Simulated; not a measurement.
# Mn2Al4S8, r2SCAN: a self-consistent calculation at fixed positions

Program: an electronic-structure code (development build), plane waves with its own PAW datasets. The cell is a known structure type with other elements put in, at an estimated volume. It was generated, and needn't be a real material.

## Input

Lengths are in Å, energies in eV and positions fractional. Keys for the starting density, mixing and convergence are left out.

```yaml
crystal:
  lattice:
    - [0.0, 5.104336, 5.104336]
    - [5.104336, 0.0, 5.104336]
    - [5.104336, 5.104336, 0.0]
  atoms:
    - { symbol: Mn, position: [0.0, 0.0, 0.0] }
    - { symbol: Mn, position: [0.25, 0.25, 0.25] }
    - { symbol: Al, position: [0.625, 0.625, 0.625] }
    - { symbol: Al, position: [0.125, 0.625, 0.625] }
    - { symbol: Al, position: [0.625, 0.625, 0.125] }
    - { symbol: Al, position: [0.625, 0.125, 0.625] }
    - { symbol: S, position: [0.3863, 0.3863, 0.3863] }
    - { symbol: S, position: [0.4089, 0.8637, 0.8637] }
    - { symbol: S, position: [0.3863, 0.3863, 0.8411] }
    - { symbol: S, position: [0.8637, 0.4089, 0.8637] }
    - { symbol: S, position: [0.8411, 0.3863, 0.3863] }
    - { symbol: S, position: [0.8637, 0.8637, 0.8637] }
    - { symbol: S, position: [0.3863, 0.8411, 0.3863] }
    - { symbol: S, position: [0.8637, 0.8637, 0.4089] }
kpoints:
  mp_grid: { grid: [3, 3, 3], shift: [0.0, 0.0, 0.0] }
magnetization:
  spin_polarized: false
scf:
  occupations: { method: fermi_dirac, width: 0.0446 }
  lower_state_search: "off"
hamiltonian:
  pseudopotentials: { kind: paw }
  xc: r2scan
basis:
  ecutwfc: 500
```

## Result

- Free energy: -17225.8715 eV per cell, -1230.4194 eV per atom (its zero depends on the PAW datasets)
- Energy extrapolated to zero smearing: -17225.8362 eV per cell
- Valence electrons: 90
- k-points at the start of the run: 4
- Spin: not polarised

Electrons near each atom are the smooth valence density's integral over a sphere (radii in Å: Mn 1.40, Al 1.40, S 1.32). The spheres may overlap, only waves up to 11 Å⁻¹ are summed, and the values aren't ionic charges.

| Atom | Electrons |
|---|---|
| Mn 1 | 14.22 |
| Mn 2 | 14.22 |
| Al 3 | 2.21 |
| Al 4 | 2.21 |
| Al 5 | 2.21 |
| Al 6 | 2.21 |
| S 7 | 5.47 |
| S 8 | 5.47 |
| S 9 | 5.47 |
| S 10 | 5.47 |
| S 11 | 5.47 |
| S 12 | 5.47 |
| S 13 | 5.47 |
| S 14 | 5.47 |

Long-wave Fourier components of the smooth valence density, as the integral over the cell of the density times exp(-iG·r), in electrons:

| h k l | d, Å | Re | Im |
|---|---|---|---|
| 0 0 1 | 5.894 | 7.79 | -7.79 |
| 0 1 0 | 5.894 | 7.79 | -7.79 |
| 1 0 0 | 5.894 | 7.79 | -7.79 |
| 1 1 1 | 5.894 | 7.79 | 7.79 |
| 0 1 -1 | 3.609 | 23.3 | 0.00 |
| 1 0 -1 | 3.609 | 23.3 | 0.00 |
| 1 1 2 | 3.609 | 23.3 | 0.00 |
| 1 2 1 | 3.609 | 23.3 | 0.00 |
| 1 -1 0 | 3.609 | 23.3 | 0.00 |
| 2 1 1 | 3.609 | 23.3 | 0.00 |
| 0 1 2 | 3.078 | 10.6 | 10.6 |
| 0 2 1 | 3.078 | 10.6 | 10.6 |
| 1 0 2 | 3.078 | 10.6 | 10.6 |
| 1 2 0 | 3.078 | 10.6 | 10.6 |

This state isn't known to be the ground state. Spin polarisation was switched off, and a magnetic state may lie much lower.
